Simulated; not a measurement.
# Zn4Mg4, r2SCAN: a self-consistent calculation at fixed positions

Program: an electronic-structure code (development build), plane waves with its own PAW datasets. The cell is a known structure type with other elements put in, then strained and with its atoms displaced. It was generated, and needn't be a real material.

## Input

Lengths are in Å, energies in eV and positions fractional. Keys for the starting density, mixing and convergence are left out.

```yaml
crystal:
  lattice:
    - [6.1271, -0.061294, -0.08499]
    - [-0.060049, 6.02821, 0.07587]
    - [-0.045451, 0.041416, 3.324871]
  atoms:
    - { symbol: Zn, position: [0.154368, 0.012069, 0.188053] }
    - { symbol: Zn, position: [0.787775, 0.001201, 0.767007] }
    - { symbol: Zn, position: [0.662155, 0.536434, 0.772885] }
    - { symbol: Zn, position: [0.289798, 0.511198, 0.289446] }
    - { symbol: Mg, position: [0.616074, 0.235783, 0.18627] }
    - { symbol: Mg, position: [0.367733, 0.751942, 0.749026] }
    - { symbol: Mg, position: [0.100181, 0.345745, 0.780438] }
    - { symbol: Mg, position: [0.868557, 0.704326, 0.193595] }
kpoints:
  mp_grid: { grid: [3, 3, 5], shift: [0.0, 0.5, 0.0] }
magnetization:
  spin_polarized: false
scf:
  occupations: { method: fermi_dirac }
  lower_state_search: "off"
hamiltonian:
  pseudopotentials: { kind: paw }
  xc: r2scan
basis:
  ecutwfc: 500
```

## Result

- Free energy: -21002.7785 eV per cell, -2625.3473 eV per atom (its zero depends on the PAW datasets)
- Energy extrapolated to zero smearing: -21002.7255 eV per cell
- Valence electrons: 88
- k-points at the start of the run: 23
- Spin: not polarised

Electrons near each atom are the smooth valence density's integral over a sphere (radii in Å: Zn 1.40, Mg 1.40). The spheres may overlap, only waves up to 11 Å⁻¹ are summed, and the values aren't ionic charges.

| Atom | Electrons |
|---|---|
| Zn 1 | 11.41 |
| Zn 2 | 11.53 |
| Zn 3 | 11.76 |
| Zn 4 | 11.81 |
| Mg 5 | 9.29 |
| Mg 6 | 9.52 |
| Mg 7 | 9.40 |
| Mg 8 | 9.53 |

Long-wave Fourier components of the smooth valence density, as the integral over the cell of the density times exp(-iG·r), in electrons:

| h k l | d, Å | Re | Im |
|---|---|---|---|
| 1 0 0 | 6.125 | 0.89 | 0.99 |
| 0 1 0 | 6.026 | -6.45 | 3.57 |
| 1 -1 0 | 4.338 | 9.63 | 5.71 |
| 1 1 0 | 4.254 | 9.44 | 2.92 |
| 0 0 1 | 3.323 | 10.3 | 1.74 |
| 2 0 0 | 3.062 | -20.5 | -7.34 |
| 0 2 0 | 3.013 | 10.2 | -4.70 |
| 1 0 -1 | 2.955 | 13.7 | 7.79 |
| 0 1 1 | 2.941 | 0.45 | -3.56 |
| 1 0 1 | 2.888 | -8.20 | 0.61 |
| 0 1 -1 | 2.880 | 6.94 | 0.26 |
| 2 -1 0 | 2.752 | 24.2 | 5.24 |
| 1 -2 0 | 2.725 | -4.02 | -7.36 |
| 2 1 0 | 2.709 | -24.8 | -4.05 |

This state isn't known to be the ground state.
